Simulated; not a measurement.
# Tb4Br2Ga3P, a composed functional: a self-consistent calculation at fixed positions

Program: an electronic-structure code (development build), plane waves with its own PAW datasets. The cell is a crystal's, with a point defect. It was generated, and needn't be a real material.

## Input

Lengths are in Å, energies in eV and positions fractional. Keys for the starting density, mixing and convergence are left out.

```yaml
crystal:
  lattice:
    - [7.450231, -0.040528, 0.048513]
    - [-0.040528, 7.446174, -0.047273]
    - [0.027835, -0.027123, 4.263645]
  atoms:
    - { symbol: Tb, position: [0.157355, 0.662124, 0.543595] }
    - { symbol: Tb, position: [0.31665, 0.169427, 0.509166] }
    - { symbol: Tb, position: [0.871612, 0.316068, 0.504436] }
    - { symbol: Tb, position: [0.698736, 0.837122, 0.545749] }
    - { symbol: Br, position: [0.998476, 0.987964, 0.974091] }
    - { symbol: Br, position: [0.493774, 0.485049, 0.994107] }
    - { symbol: Ga, position: [0.367445, 0.880845, 0.983111] }
    - { symbol: Ga, position: [0.098, 0.372589, 0.999635] }
    - { symbol: P, position: [0.587656, 0.122184, 0.046507] }
    - { symbol: Ga, position: [0.859007, 0.63644, 0.027704] }
kpoints:
  mp_grid: { grid: [3, 3, 4], shift: [0.0, 0.0, 0.5] }
magnetization:
  spin_polarized: false
scf:
  occupations: { method: fermi_dirac }
  lower_state_search: "off"
hamiltonian:
  pseudopotentials: { kind: paw }
  xc:
    exchange: { pbe: { weight: 1.0, kappa: 0.759, mu: 0.2288 } }
    correlation: pbe
basis:
  ecutwfc: 420
```

## Result

- Free energy: -57490.7409 eV per cell, -5749.0741 eV per atom (its zero depends on the PAW datasets)
- Energy extrapolated to zero smearing: -57489.0971 eV per cell
- Valence electrons: 134
- k-points at the start of the run: 18
- Spin: not polarised

Electrons near each atom are the smooth valence density's integral over a sphere (radii in Å: Tb 1.40, Br 1.40, Ga 1.40, P 1.39). The spheres may overlap, only waves up to 11 Å⁻¹ are summed, and the values aren't ionic charges.

| Atom | Electrons |
|---|---|
| Tb 1 | 16.90 |
| Tb 2 | 16.89 |
| Tb 3 | 16.95 |
| Tb 4 | 16.88 |
| Br 5 | 6.08 |
| Br 6 | 6.03 |
| Ga 7 | 12.08 |
| Ga 8 | 12.22 |
| P 9 | 4.48 |
| Ga 10 | 12.12 |

Long-wave Fourier components of the smooth valence density, as its integral over the cell times exp(-iG·r), in electrons:

| h k l | d, Å | Re | Im |
|---|---|---|---|
| 1 0 0 | 7.449 | 14.7 | -5.87 |
| 0 1 0 | 7.445 | -3.14 | 4.17 |
| 1 -1 0 | 5.295 | -15.4 | 2.06 |
| 1 1 0 | 5.238 | -31.6 | -7.24 |
| 0 0 1 | 4.263 | -12.8 | 8.58 |
| 2 0 0 | 3.725 | -16.3 | 11.5 |
| 0 2 0 | 3.723 | -21.8 | 7.39 |
| 1 0 1 | 3.721 | 1.07 | -3.01 |
| 0 1 -1 | 3.720 | -0.07 | 5.12 |
| 0 1 1 | 3.680 | -10.7 | 9.39 |
| 1 0 -1 | 3.680 | -3.74 | -3.22 |
| 1 -1 1 | 3.350 | 0.16 | -5.58 |
| 2 -1 0 | 3.346 | -21.7 | 17.5 |
| 1 -2 0 | 3.345 | 8.80 | -0.50 |

This state isn't known to be the ground state.
